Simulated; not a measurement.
# Sn2Au2Mg2, PBE: a self-consistent calculation at fixed positions

Program: an electronic-structure code (development build), plane waves with its own PAW datasets. The cell is disordered. It was generated, and needn't be a real material.

## Input

Lengths are in Å, energies in eV and positions fractional. Keys for the starting density, mixing and convergence are left out.

```yaml
crystal:
  lattice:
    - [5.649305, 0.417033, -0.211664]
    - [1.379503, 4.970321, -0.346677]
    - [0.212698, -0.549747, 5.213908]
  atoms:
    - { symbol: Sn, position: [0.198828, 0.029073, 0.436851] }
    - { symbol: Sn, position: [0.631811, 0.310012, 0.566157] }
    - { symbol: Au, position: [0.961236, 0.03958, 0.944627] }
    - { symbol: Au, position: [0.872176, 0.707442, 0.483299] }
    - { symbol: Mg, position: [0.59659, 0.766204, 0.010454] }
    - { symbol: Mg, position: [0.308642, 0.414095, 0.126772] }
kpoints:
  mp_grid: { grid: [4, 4, 4], shift: [0.5, 0.0, 0.0] }
magnetization:
  spin_polarized: false
scf:
  occupations: { method: fermi_dirac }
  lower_state_search: "off"
hamiltonian:
  pseudopotentials: { kind: paw }
  xc: pbe
basis:
  ecutwfc: 420
```

## Result

- Free energy: -42195.2698 eV per cell, -7032.5450 eV per atom (its zero depends on the PAW datasets)
- Energy extrapolated to zero smearing: -42195.2304 eV per cell
- Valence electrons: 86
- k-points at the start of the run: 32
- Spin: not polarised

Electrons near each atom are the smooth valence density's integral over a sphere (radii in Å: Sn 1.40, Au 1.40, Mg 1.40). The spheres may overlap, only waves up to 11 Å⁻¹ are summed, and the values aren't ionic charges.

| Atom | Electrons |
|---|---|
| Sn 1 | 12.20 |
| Sn 2 | 12.20 |
| Au 3 | 17.77 |
| Au 4 | 17.81 |
| Mg 5 | 8.83 |
| Mg 6 | 8.83 |

Long-wave Fourier components of the smooth valence density, as its integral over the cell times exp(-iG·r), in electrons:

| h k l | d, Å | Re | Im |
|---|---|---|---|
| 1 0 0 | 5.325 | 12.6 | 9.98 |
| 0 0 1 | 5.175 | -7.15 | -2.74 |
| 0 1 0 | 4.797 | 11.4 | 3.04 |
| 1 1 0 | 4.390 | 6.43 | 2.29 |
| 0 1 -1 | 3.849 | 3.85 | -6.39 |
| 1 0 1 | 3.813 | -13.4 | -3.27 |
| 1 0 -1 | 3.618 | 9.04 | -7.46 |
| 1 1 -1 | 3.541 | 8.58 | -11.6 |
| 0 1 1 | 3.260 | 8.95 | 2.85 |
| 1 1 1 | 3.183 | 9.34 | 7.87 |
| 1 -1 0 | 3.078 | 26.1 | -8.79 |
| 1 -1 1 | 2.819 | 11.1 | 31.7 |
| 2 1 0 | 2.764 | -0.18 | -0.30 |
| 2 0 0 | 2.663 | -0.23 | 1.89 |

This state isn't known to be the ground state.
